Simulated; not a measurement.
# LaB6, a composed functional: a self-consistent calculation at fixed positions

Program: an electronic-structure code (development build), plane waves with its own PAW datasets. The cell matches entry 2104736 of the Crystallography Open Database, at 1.040 times its volume per atom.

## Input

Lengths are in Å, energies in eV and positions fractional. Keys for the starting density, mixing and convergence are left out.

```yaml
crystal:
  lattice:
    - [4.212077, 0.0, 0.0]
    - [0.0, 4.212077, 0.0]
    - [0.0, 0.0, 4.212077]
  atoms:
    - { symbol: La, position: [0.0, 0.0, 0.0] }
    - { symbol: B, position: [0.19853, 0.5, 0.5] }
    - { symbol: B, position: [0.5, 0.19853, 0.5] }
    - { symbol: B, position: [0.80147, 0.5, 0.5] }
    - { symbol: B, position: [0.5, 0.80147, 0.5] }
    - { symbol: B, position: [0.5, 0.5, 0.19853] }
    - { symbol: B, position: [0.5, 0.5, 0.80147] }
kpoints:
  mp_grid: { grid: [3, 3, 3], shift: [0, 0, 0] }
magnetization:
  spin_polarized: false
scf:
  occupations: { method: gaussian, width: 0.0343 }
hamiltonian:
  pseudopotentials: { kind: paw }
  xc:
    exchange: pbe
    correlation: pbe
    exx: [{ coeff: 0.36, omega: 1.18 }, { coeff: 0.134 }]
basis:
  ecutwfc: 420
```

## Result

The hybrid ran on the mesh above. Its free energy and density were then corrected to a 4×4×4 mesh, by adding the change that a PBE run showed between the two meshes.

- Free energy: -7195.4705 eV per cell, -1027.9244 eV per atom (its zero depends on the PAW datasets)
- Valence electrons: 29
- k-points at the start of the run: 4
- Spin: not polarised

Electrons near each atom are the smooth valence density's integral over a sphere (radii in Å: La 1.40, B 1.15). The spheres may overlap, only waves up to 11 Å⁻¹ are summed, and the values aren't ionic charges.

| Atom | Electrons |
|---|---|
| La 1 | 8.11 |
| B 2 | 3.47 |
| B 3 | 3.47 |
| B 4 | 3.47 |
| B 5 | 3.47 |
| B 6 | 3.47 |
| B 7 | 3.47 |

Long-wave Fourier components of the smooth valence density, as its integral over the cell times exp(-iG·r), in electrons:

| h k l | d, Å | Re | Im |
|---|---|---|---|
| 0 0 1 | 4.212 | -0.70 | 0.00 |
| 0 1 0 | 4.212 | -0.70 | 0.00 |
| 1 0 0 | 4.212 | -0.70 | 0.00 |
| 0 1 1 | 2.978 | 4.85 | 0.00 |
| 0 1 -1 | 2.978 | 4.85 | 0.00 |
| 1 0 1 | 2.978 | 4.85 | 0.00 |
| 1 0 -1 | 2.978 | 4.85 | 0.00 |
| 1 1 0 | 2.978 | 4.85 | 0.00 |
| 1 -1 0 | 2.978 | 4.85 | 0.00 |
| 1 1 1 | 2.432 | 4.41 | 0.00 |
| 1 1 -1 | 2.432 | 4.41 | 0.00 |
| 1 -1 1 | 2.432 | 4.41 | 0.00 |
| 1 -1 -1 | 2.432 | 4.41 | 0.00 |
| 0 0 2 | 2.106 | 3.22 | 0.00 |

This state isn't known to be the ground state.
